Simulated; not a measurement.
# OCSiH6, PBE: a self-consistent calculation at fixed positions

Program: an electronic-structure code (development build), plane waves with its own PAW datasets. The system is an isolated atom, molecule or cluster in a periodic box.

## Input

Lengths are in Å, energies in eV and positions fractional. Keys for the starting density, mixing and convergence are left out.

```yaml
crystal:
  lattice:
    - [13.525299, 0.0, 0.0]
    - [0.0, 15.374003, 0.0]
    - [0.0, 0.0, 14.8466]
  atoms:
    - { symbol: O, position: [0.554471745, 0.494125028, 0.558516173] }
    - { symbol: C, position: [0.521784711, 0.406410084, 0.557513922] }
    - { symbol: Si, position: [0.512593614, 0.540605665, 0.452363427] }
    - { symbol: H, position: [0.445030405, 0.398780632, 0.550857649] }
    - { symbol: H, position: [0.547358632, 0.371088855, 0.61643538] }
    - { symbol: H, position: [0.555208022, 0.370406497, 0.501066951] }
    - { symbol: H, position: [0.52632814, 0.629593503, 0.460011755] }
    - { symbol: H, position: [0.57896453, 0.509340506, 0.38356462] }
    - { symbol: H, position: [0.42103547, 0.516419973, 0.436742502] }
kpoints:
  mp_grid: { grid: [1, 1, 1], shift: [0.0, 0.0, 0.0] }
magnetization:
  spin_polarized: false
scf:
  occupations: { method: fermi_dirac }
  lower_state_search: "off"
hamiltonian:
  pseudopotentials: { kind: paw }
  xc: pbe
basis:
  ecutwfc: 420
```

## Result

- Free energy: -1549.0337 eV per cell, -172.1149 eV per atom (its zero depends on the PAW datasets)
- Energy extrapolated to zero smearing: -1549.0337 eV per cell
- Valence electrons: 20
- k-points at the start of the run: 1
- Spin: not polarised

Electrons near each atom are the smooth valence density's integral over a sphere (radii in Å: O 0.95, C 1.06, Si 1.40, H 0.66). The spheres may overlap, only waves up to 11 Å⁻¹ are summed, and the values aren't ionic charges.

| Atom | Electrons |
|---|---|
| O 1 | 5.83 |
| C 2 | 4.81 |
| Si 3 | 4.51 |
| H 4 | 0.94 |
| H 5 | 0.89 |
| H 6 | 0.88 |
| H 7 | 0.79 |
| H 8 | 0.76 |
| H 9 | 0.84 |

Long-wave Fourier components of the smooth valence density, as its integral over the cell times exp(-iG·r), in electrons:

| h k l | d, Å | Re | Im |
|---|---|---|---|
| 0 1 0 | 15.374 | -17.7 | -2.53 |
| 0 0 1 | 14.847 | -18.0 | 2.17 |
| 1 0 0 | 13.525 | -18.6 | 3.35 |
| 0 1 1 | 10.680 | 17.9 | 0.44 |
| 0 1 -1 | 10.680 | 14.0 | 4.04 |
| 1 1 0 | 10.155 | 16.8 | -0.62 |
| 1 -1 0 | 10.155 | 16.0 | -5.42 |
| 1 0 1 | 9.998 | 16.0 | -5.06 |
| 1 0 -1 | 9.998 | 17.5 | -0.84 |
| 1 1 1 | 8.382 | -16.3 | 2.54 |
| 1 1 -1 | 8.382 | -14.0 | -1.46 |
| 1 -1 1 | 8.382 | -11.9 | 6.29 |
| 1 -1 -1 | 8.382 | -17.0 | 3.26 |
| 0 2 0 | 7.687 | 12.1 | 3.69 |

This state isn't known to be the ground state.
